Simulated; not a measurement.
# EuRu2Ga2, r2SCAN +U with spin-orbit coupling: a self-consistent calculation at fixed positions

Program: an electronic-structure code (development build), plane waves with its own PAW datasets. The cell is a known structure type with other elements put in, at an estimated volume. It was generated, and needn't be a real material.

## Input

Lengths are in Å, energies in eV and positions fractional. Keys for the starting density, mixing and convergence are left out.

```yaml
crystal:
  lattice:
    - [0.0, 4.382854, 0.0]
    - [4.382854, 0.0, 0.0]
    - [2.191427, 2.191427, -5.029203]
  atoms:
    - { symbol: Eu, position: [0.0, 0.0, 0.0] }
    - { symbol: Ru, position: [0.75, 0.25, 0.5] }
    - { symbol: Ru, position: [0.25, 0.75, 0.5] }
    - { symbol: Ga, position: [0.375, 0.375, 0.25] }
    - { symbol: Ga, position: [0.625, 0.625, 0.75] }
kpoints:
  mp_grid: { grid: [5, 5, 4], shift: [0.0, 0.0, 0.5] }
magnetization:
  noncollinear: true
  spin_orbit: true
scf:
  occupations: { method: fermi_dirac, width: 0.1342 }
hamiltonian:
  pseudopotentials: { kind: paw_fr }
  xc: r2scan
  hubbard:
    projectors: all-electron-ortho-atomic
    sites: [{ species: Eu, l: f, u_eff: 2.32 }]
basis:
  ecutwfc: 500
```

## Result

- Free energy: -28100.5218 eV per cell, -5620.1044 eV per atom (its zero depends on the PAW datasets)
- Energy extrapolated to zero smearing: -28100.3568 eV per cell
- Valence electrons: 75
- k-points at the start of the run: 50 (the crystal's symmetry wasn't imposed)
- Spin: spinor wavefunctions, with every site's spin moment under 0.01 μB

Electrons near each atom are the smooth valence density's integral over a sphere (radii in Å: Eu 1.40, Ru 1.40, Ga 1.40). The spheres may overlap, only waves up to 11 Å⁻¹ are summed, and the values aren't ionic charges.

| Atom | Electrons |
|---|---|
| Eu 1 | 14.56 |
| Ru 2 | 15.10 |
| Ru 3 | 15.10 |
| Ga 4 | 12.40 |
| Ga 5 | 12.40 |

Eigenvalues of the Hubbard occupation matrices (spin and orbital together):

- Eu 1 4f: 0.02 0.02 0.03 0.03 0.04 0.04 0.06 0.06 1.00 1.00 1.00 1.00 1.00 1.00

Long-wave Fourier components of the smooth valence density, as its integral over the cell times exp(-iG·r), in electrons:

| h k l | d, Å | Re | Im |
|---|---|---|---|
| 0 0 1 | 5.029 | -13.3 | 0.00 |
| 0 1 0 | 4.018 | -2.94 | 0.00 |
| 0 1 1 | 4.018 | -2.94 | 0.00 |
| 1 0 0 | 4.018 | -2.94 | 0.00 |
| 1 0 1 | 4.018 | -2.94 | 0.00 |
| 1 1 1 | 3.099 | 8.39 | 0.00 |
| 1 -1 0 | 3.099 | 8.40 | 0.00 |
| 0 1 2 | 2.663 | 20.4 | 0.00 |
| 0 1 -1 | 2.663 | 20.4 | 0.00 |
| 1 0 2 | 2.663 | 20.4 | 0.00 |
| 1 0 -1 | 2.663 | 20.4 | 0.00 |
| 1 1 0 | 2.638 | 25.3 | 0.00 |
| 1 1 2 | 2.638 | 25.3 | 0.00 |
| 1 -1 1 | 2.638 | 25.3 | 0.00 |

This state isn't known to be the ground state.
